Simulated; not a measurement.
# K4Pb2Cd2, HSE06: a self-consistent calculation at fixed positions

Program: an electronic-structure code (development build), plane waves with its own PAW datasets. The cell is strained, with displaced atoms. It was generated, and needn't be a real material.

## Input

Lengths are in Å, energies in eV and positions fractional. Keys for the starting density, mixing and convergence are left out.

```yaml
crystal:
  lattice:
    - [-6.645699, -0.072316, -0.012862]
    - [-0.037253, -4.571997, 5.536364]
    - [0.059072, 4.453286, 5.443151]
  atoms:
    - { symbol: K, position: [0.755705, 0.319392, 0.002268] }
    - { symbol: K, position: [0.255977, 0.019326, 0.320058] }
    - { symbol: K, position: [0.743302, 0.961601, 0.693452] }
    - { symbol: K, position: [0.258341, 0.700881, 0.943092] }
    - { symbol: Pb, position: [0.754838, 0.774935, 0.221114] }
    - { symbol: Pb, position: [0.257012, 0.226128, 0.775027] }
    - { symbol: Cd, position: [0.998247, 0.489768, 0.477948] }
    - { symbol: Cd, position: [0.501043, 0.505427, 0.481417] }
kpoints:
  mp_grid: { grid: [2, 2, 2], shift: [0, 0, 0] }
magnetization:
  spin_polarized: false
scf:
  occupations: { method: gaussian, width: 0.0108 }
hamiltonian:
  pseudopotentials: { kind: paw }
  xc: hse06
basis:
  ecutwfc: 420
```

## Result

The hybrid ran on the mesh above. Its free energy and density were then corrected to a 3×3×3 mesh, by adding the change that a PBE run showed between the two meshes.

- Free energy: -46492.4855 eV per cell, -5811.5607 eV per atom (its zero depends on the PAW datasets)
- Valence electrons: 104
- k-points at the start of the run: 8
- Spin: not polarised

Electrons near each atom are the smooth valence density's integral over a sphere (radii in Å: K 1.40, Pb 1.40, Cd 1.40). The spheres may overlap, only waves up to 11 Å⁻¹ are summed, and the values aren't ionic charges.

| Atom | Electrons |
|---|---|
| K 1 | 7.82 |
| K 2 | 7.81 |
| K 3 | 7.82 |
| K 4 | 7.82 |
| Pb 5 | 12.06 |
| Pb 6 | 12.03 |
| Cd 7 | 18.65 |
| Cd 8 | 18.64 |

Long-wave Fourier components of the smooth valence density, as its integral over the cell times exp(-iG·r), in electrons:

| h k l | d, Å | Re | Im |
|---|---|---|---|
| 0 1 0 | 7.044 | -23.4 | 0.68 |
| 0 0 1 | 6.899 | -23.2 | -1.75 |
| 1 0 0 | 6.644 | -0.91 | 0.35 |
| 0 1 1 | 5.489 | 42.1 | 4.23 |
| 1 1 0 | 4.868 | -11.9 | -2.65 |
| 1 0 -1 | 4.832 | -11.3 | 2.28 |
| 1 -1 0 | 4.800 | 10.8 | 0.30 |
| 1 0 1 | 4.740 | 11.5 | -0.38 |
| 0 1 -1 | 4.511 | 7.46 | -3.09 |
| 1 -1 -1 | 4.241 | 0.23 | -0.14 |
| 1 1 1 | 4.223 | -0.31 | 2.69 |
| 1 1 -1 | 3.770 | 17.5 | -0.28 |
| 1 -1 1 | 3.695 | -16.8 | -2.08 |
| 0 2 0 | 3.522 | 15.2 | 3.34 |

This state isn't known to be the ground state.
